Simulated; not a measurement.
# HoB2Fe3, a composed functional: a self-consistent calculation at fixed positions

Program: an electronic-structure code (development build), plane waves with its own PAW datasets. The cell is a known structure type with other elements put in, then strained and with its atoms displaced. It was generated, and needn't be a real material.

## Input

Lengths are in Å, energies in eV and positions fractional. Keys for the starting density, mixing and convergence are left out.

```yaml
crystal:
  lattice:
    - [2.469854, 4.34308, -0.022682]
    - [-2.552125, 4.39058, 0.120196]
    - [-0.086425, 0.034055, 3.075317]
  atoms:
    - { symbol: Ho, position: [0.036003, 0.972889, 0.006968] }
    - { symbol: B, position: [0.326806, 0.310507, 0.945366] }
    - { symbol: B, position: [0.666325, 0.638291, 0.895832] }
    - { symbol: Fe, position: [0.502688, 0.473765, 0.438423] }
    - { symbol: Fe, position: [0.454466, 0.029601, 0.482059] }
    - { symbol: Fe, position: [0.0171, 0.48723, 0.545844] }
kpoints:
  mp_grid: { grid: [4, 4, 6], shift: [0.0, 0.5, 0.5] }
magnetization:
  spin_polarized: false
scf:
  occupations: { method: fermi_dirac }
  lower_state_search: "off"
hamiltonian:
  pseudopotentials: { kind: paw }
  xc: { exchange: { rpw86: 0.27, b88: 0.73 }, correlation: lda }
basis:
  ecutwfc: 420
```

## Result

- Free energy: -25318.0947 eV per cell, -4219.6825 eV per atom (its zero depends on the PAW datasets)
- Energy extrapolated to zero smearing: -25317.7258 eV per cell
- Valence electrons: 75
- k-points at the start of the run: 48
- Spin: not polarised

Electrons near each atom are the smooth valence density's integral over a sphere (radii in Å: Ho 1.40, B 1.15, Fe 1.40). The spheres may overlap, only waves up to 11 Å⁻¹ are summed, and the values aren't ionic charges.

| Atom | Electrons |
|---|---|
| Ho 1 | 19.23 |
| B 2 | 3.51 |
| B 3 | 3.08 |
| Fe 4 | 16.36 |
| Fe 5 | 16.53 |
| Fe 6 | 16.66 |

Long-wave Fourier components of the smooth valence density, as its integral over the cell times exp(-iG·r), in electrons:

| h k l | d, Å | Re | Im |
|---|---|---|---|
| 0 1 0 | 4.383 | 0.72 | -3.37 |
| 1 1 0 | 4.365 | 0.93 | -0.31 |
| 1 0 0 | 4.316 | 1.12 | -8.85 |
| 0 0 1 | 3.071 | -17.2 | -1.47 |
| 0 1 1 | 2.589 | 19.7 | 4.69 |
| 1 0 -1 | 2.548 | 20.7 | -6.03 |
| 1 1 1 | 2.538 | 22.3 | -8.07 |
| 1 2 0 | 2.537 | 4.00 | 0.42 |
| 1 -1 0 | 2.508 | 3.78 | -9.47 |
| 2 1 0 | 2.498 | 2.49 | 1.03 |
| 1 1 -1 | 2.487 | 20.6 | 5.30 |
| 1 0 1 | 2.459 | 19.6 | 7.78 |
| 0 1 -1 | 2.447 | 20.2 | 7.14 |
| 0 2 0 | 2.192 | 35.3 | 4.29 |

This state isn't known to be the ground state.
